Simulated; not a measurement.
# C2ONH7, PBE: a self-consistent calculation at fixed positions

Program: an electronic-structure code (development build), plane waves with its own PAW datasets. The system is an isolated atom, molecule or cluster in a periodic box.

## Input

Lengths are in Å, energies in eV and positions fractional. Keys for the starting density, mixing and convergence are left out.

```yaml
crystal:
  lattice:
    - [13.412471, 0.0, 0.0]
    - [0.0, 14.555146, 0.0]
    - [0.0, 0.0, 12.654057]
  atoms:
    - { symbol: C, position: [0.452608222, 0.400247065, 0.522713462] }
    - { symbol: O, position: [0.539735171, 0.45307345, 0.532042279] }
    - { symbol: "N", position: [0.539546829, 0.509836589, 0.439249988] }
    - { symbol: C, position: [0.494864041, 0.594863548, 0.479341198] }
    - { symbol: H, position: [0.387314532, 0.444095096, 0.531049661] }
    - { symbol: H, position: [0.443214199, 0.356907775, 0.589471997] }
    - { symbol: H, position: [0.446396997, 0.357132608, 0.45660471] }
    - { symbol: H, position: [0.612685468, 0.512901577, 0.425897675] }
    - { symbol: H, position: [0.42682827, 0.590190265, 0.515079944] }
    - { symbol: H, position: [0.555442486, 0.61996405, 0.539125639] }
    - { symbol: H, position: [0.498334175, 0.643092225, 0.410528003] }
kpoints:
  mp_grid: { grid: [1, 1, 1], shift: [0.0, 0.0, 0.0] }
magnetization:
  spin_polarized: false
scf:
  occupations: { method: gaussian, width: 0.0418 }
  lower_state_search: "off"
hamiltonian:
  pseudopotentials: { kind: paw }
  xc: pbe
basis:
  ecutwfc: 420
```

## Result

- Free energy: -1562.7933 eV per cell, -142.0721 eV per atom (its zero depends on the PAW datasets)
- Energy extrapolated to zero smearing: -1562.7933 eV per cell
- Valence electrons: 26
- k-points at the start of the run: 1
- Spin: not polarised

Electrons near each atom are the smooth valence density's integral over a sphere (radii in Å: C 1.06, O 0.95, N 1.02, H 0.66). The spheres may overlap, only waves up to 11 Å⁻¹ are summed, and the values aren't ionic charges.

| Atom | Electrons |
|---|---|
| C 1 | 4.89 |
| O 2 | 5.93 |
| N 3 | 5.49 |
| C 4 | 4.67 |
| H 5 | 0.89 |
| H 6 | 0.92 |
| H 7 | 0.93 |
| H 8 | 1.01 |
| H 9 | 0.96 |
| H 10 | 0.80 |
| H 11 | 0.84 |

Long-wave Fourier components of the smooth valence density, as its integral over the cell times exp(-iG·r), in electrons:

| h k l | d, Å | Re | Im |
|---|---|---|---|
| 0 1 0 | 14.555 | -22.3 | -1.40 |
| 1 0 0 | 13.412 | -24.2 | 0.65 |
| 0 0 1 | 12.654 | -24.3 | -0.75 |
| 1 1 0 | 9.863 | 19.8 | 0.11 |
| 1 -1 0 | 9.863 | 21.7 | -2.22 |
| 0 1 1 | 9.550 | 22.3 | 2.14 |
| 0 1 -1 | 9.550 | 19.3 | 0.55 |
| 1 0 1 | 9.204 | 23.2 | 0.19 |
| 1 0 -1 | 9.204 | 22.0 | -1.29 |
| 1 1 1 | 7.779 | -20.5 | -1.08 |
| 1 1 -1 | 7.779 | -16.5 | 0.68 |
| 1 -1 1 | 7.779 | -19.4 | 1.40 |
| 1 -1 -1 | 7.779 | -21.0 | 2.70 |
| 0 2 0 | 7.278 | 13.3 | 2.38 |

This state isn't known to be the ground state.
